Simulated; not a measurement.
# Bi2Au4, r2SCAN: a self-consistent calculation at fixed positions

Program: an electronic-structure code (development build), plane waves with its own PAW datasets. The cell is a slab in vacuum. It was generated, and needn't be a real material.

## Input

Lengths are in Å, energies in eV and positions fractional. Keys for the starting density, mixing and convergence are left out.

```yaml
crystal:
  lattice:
    - [5.539066, 0.0, 0.0]
    - [-2.917261, 4.746592, 0.0]
    - [0.0, 0.0, 11.544605]
  atoms:
    - { symbol: Bi, position: [0.803133, 0.177298, 0.210776] }
    - { symbol: Bi, position: [0.482693, 0.488017, 0.30788] }
    - { symbol: Au, position: [0.801772, 0.660663, 0.088563] }
    - { symbol: Au, position: [0.355203, 0.717981, 0.076392] }
    - { symbol: Au, position: [0.159989, 0.871285, 0.273497] }
    - { symbol: Au, position: [0.265067, 0.155862, 0.079663] }
kpoints:
  mp_grid: { grid: [4, 4, 1], shift: [0.5, 0.5, 0.0] }
magnetization:
  spin_polarized: false
scf:
  occupations: { method: fermi_dirac }
  lower_state_search: "off"
hamiltonian:
  pseudopotentials: { kind: paw }
  xc: r2scan
basis:
  ecutwfc: 500
```

## Result

- Free energy: -77473.1754 eV per cell, -12912.1959 eV per atom (its zero depends on the PAW datasets)
- Energy extrapolated to zero smearing: -77473.1501 eV per cell
- Valence electrons: 106
- k-points at the start of the run: 8
- Spin: not polarised

Electrons near each atom are the smooth valence density's integral over a sphere (radii in Å: Bi 1.40, Au 1.40). The spheres may overlap, only waves up to 11 Å⁻¹ are summed, and the values aren't ionic charges.

| Atom | Electrons |
|---|---|
| Bi 1 | 12.74 |
| Bi 2 | 12.75 |
| Au 3 | 17.95 |
| Au 4 | 17.87 |
| Au 5 | 17.88 |
| Au 6 | 17.94 |

Long-wave Fourier components of the smooth valence density, as its integral over the cell times exp(-iG·r), in electrons:

| h k l | d, Å | Re | Im |
|---|---|---|---|
| 0 0 1 | 11.545 | 43.7 | -72.1 |
| 0 0 2 | 5.772 | -10.1 | -35.0 |
| 1 -1 0 | 4.849 | 11.3 | -16.9 |
| 0 1 0 | 4.747 | 1.84 | 15.8 |
| 1 0 0 | 4.719 | -5.11 | -16.7 |
| 1 -1 1 | 4.470 | -7.73 | -9.49 |
| 1 -1 -1 | 4.470 | 16.7 | 1.03 |
| 0 1 1 | 4.390 | 9.50 | 5.97 |
| 0 1 -1 | 4.390 | -6.84 | 12.5 |
| 1 0 1 | 4.368 | -10.8 | -5.72 |
| 1 0 -1 | 4.368 | 7.05 | -7.75 |
| 0 0 3 | 3.848 | 9.55 | -17.3 |
| 1 -1 2 | 3.713 | 4.88 | 2.28 |
| 1 -1 -2 | 3.713 | 7.72 | 3.99 |

This state isn't known to be the ground state.
